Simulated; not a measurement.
# Rb2CrCl4, PBE: a self-consistent calculation at fixed positions

Program: an electronic-structure code (development build), plane waves with its own PAW datasets. The cell matches entry 1533153 of the Crystallography Open Database, at 1.044 times its volume per atom.

## Input

Lengths are in Å, energies in eV and positions fractional. Keys for the starting density, mixing and convergence are left out.

```yaml
crystal:
  lattice:
    - [0.0, 5.217052, 0.0]
    - [5.217052, 0.0, 0.0]
    - [2.608526, 2.608526, -7.999582]
  atoms:
    - { symbol: Rb, position: [0.362, 0.362, 0.276] }
    - { symbol: Rb, position: [0.638, 0.638, 0.724] }
    - { symbol: Cr, position: [0.0, 0.0, 0.0] }
    - { symbol: Cl, position: [0.6544, 0.1544, 0.6912] }
    - { symbol: Cl, position: [0.1544, 0.6544, 0.6912] }
    - { symbol: Cl, position: [0.3456, 0.8456, 0.3088] }
    - { symbol: Cl, position: [0.8456, 0.3456, 0.3088] }
kpoints:
  mp_grid: { grid: [4, 4, 3], shift: [0.0, 0.0, 0.0] }
magnetization:
  spin_polarized: false
scf:
  occupations: { method: fermi_dirac }
  lower_state_search: "off"
hamiltonian:
  pseudopotentials: { kind: paw }
  xc: pbe
basis:
  ecutwfc: 420
```

## Result

- Free energy: -14227.9511 eV per cell, -2032.5644 eV per atom (its zero depends on the PAW datasets)
- Energy extrapolated to zero smearing: -14227.6267 eV per cell
- Valence electrons: 60
- k-points at the start of the run: 17
- Spin: not polarised

Electrons near each atom are the smooth valence density's integral over a sphere (radii in Å: Rb 1.40, Cr 1.40, Cl 1.28). The spheres may overlap, only waves up to 11 Å⁻¹ are summed, and the values aren't ionic charges.

| Atom | Electrons |
|---|---|
| Rb 1 | 7.71 |
| Rb 2 | 7.71 |
| Cr 3 | 12.38 |
| Cl 4 | 6.21 |
| Cl 5 | 6.21 |
| Cl 6 | 6.21 |
| Cl 7 | 6.21 |

Long-wave Fourier components of the smooth valence density, as its integral over the cell times exp(-iG·r), in electrons:

| h k l | d, Å | Re | Im |
|---|---|---|---|
| 0 0 1 | 8.000 | 0.88 | 0.00 |
| 0 1 0 | 4.960 | 3.14 | 0.00 |
| 0 1 1 | 4.960 | 3.14 | 0.00 |
| 1 0 0 | 4.960 | 3.14 | 0.00 |
| 1 0 1 | 4.960 | 3.14 | 0.00 |
| 0 0 2 | 4.000 | -14.7 | 0.00 |
| 0 1 2 | 3.729 | 19.5 | 0.00 |
| 0 1 -1 | 3.729 | 19.5 | 0.00 |
| 1 0 2 | 3.729 | 19.5 | 0.00 |
| 1 0 -1 | 3.729 | 19.5 | 0.00 |
| 1 1 1 | 3.689 | 2.73 | 0.00 |
| 1 -1 0 | 3.689 | 2.73 | 0.00 |
| 1 1 0 | 3.350 | 14.1 | 0.00 |
| 1 1 2 | 3.350 | 14.1 | 0.00 |

This state isn't known to be the ground state.
